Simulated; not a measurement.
# Rb3F6Tl, a composed functional: a self-consistent calculation at fixed positions

Program: an electronic-structure code (development build), plane waves with its own PAW datasets. The cell matches entry 1529657 of the Crystallography Open Database, at 0.986 times its volume per atom.

## Input

Lengths are in Å, energies in eV and positions fractional. Keys for the starting density, mixing and convergence are left out.

```yaml
crystal:
  lattice:
    - [0.0, 6.498396, 0.0]
    - [6.498396, 0.0, 0.0]
    - [3.249198, 3.249198, -4.692181]
  atoms:
    - { symbol: Rb, position: [0.5, 0.5, 0.0] }
    - { symbol: F, position: [0.21, 0.21, 0.58] }
    - { symbol: F, position: [0.79, 0.79, 0.42] }
    - { symbol: Rb, position: [0.75, 0.25, 0.5] }
    - { symbol: Rb, position: [0.25, 0.75, 0.5] }
    - { symbol: F, position: [0.0, 0.29, 0.0] }
    - { symbol: F, position: [0.29, 0.0, 0.0] }
    - { symbol: F, position: [0.0, 0.71, 0.0] }
    - { symbol: F, position: [0.71, 0.0, 0.0] }
    - { symbol: Tl, position: [0.0, 0.0, 0.0] }
kpoints:
  mp_grid: { grid: [4, 4, 4], shift: [0.0, 0.0, 0.0] }
magnetization:
  spin_polarized: false
scf:
  occupations: { method: tetrahedron }
  lower_state_search: "off"
hamiltonian:
  pseudopotentials: { kind: paw }
  xc: { exchange: r2scan, correlation: pbe }
basis:
  ecutwfc: 500
```

## Result

- Free energy: -26152.7724 eV per cell, -2615.2772 eV per atom (its zero depends on the PAW datasets)
- Valence electrons: 82
- k-points at the start of the run: 13
- Spin: not polarised

Electrons near each atom are the smooth valence density's integral over a sphere (radii in Å: Rb 1.40, F 0.96, Tl 1.40). The spheres may overlap, only waves up to 11 Å⁻¹ are summed, and the values aren't ionic charges.

| Atom | Electrons |
|---|---|
| Rb 1 | 7.46 |
| F 2 | 6.82 |
| F 3 | 6.82 |
| Rb 4 | 7.49 |
| Rb 5 | 7.49 |
| F 6 | 6.86 |
| F 7 | 6.86 |
| F 8 | 6.86 |
| F 9 | 6.86 |
| Tl 10 | 12.78 |

Long-wave Fourier components of the smooth valence density, as its integral over the cell times exp(-iG·r), in electrons:

| h k l | d, Å | Re | Im |
|---|---|---|---|
| 0 1 0 | 5.343 | 16.8 | 0.00 |
| 1 0 0 | 5.343 | 16.8 | 0.00 |
| 0 1 1 | 5.343 | 16.8 | 0.00 |
| 1 0 1 | 5.343 | 16.8 | 0.00 |
| 0 0 1 | 4.692 | 18.0 | 0.00 |
| 1 1 1 | 4.595 | 9.71 | 0.00 |
| 1 -1 0 | 4.595 | 9.71 | 0.00 |
| 1 1 0 | 3.283 | 5.38 | 0.00 |
| 1 -1 1 | 3.283 | 5.38 | 0.00 |
| 1 -1 -1 | 3.283 | 5.38 | 0.00 |
| 1 1 2 | 3.283 | 5.38 | 0.00 |
| 0 2 1 | 3.249 | 34.6 | 0.00 |
| 2 0 1 | 3.249 | 34.6 | 0.00 |
| 0 1 -1 | 2.819 | 3.38 | 0.00 |

This state isn't known to be the ground state.
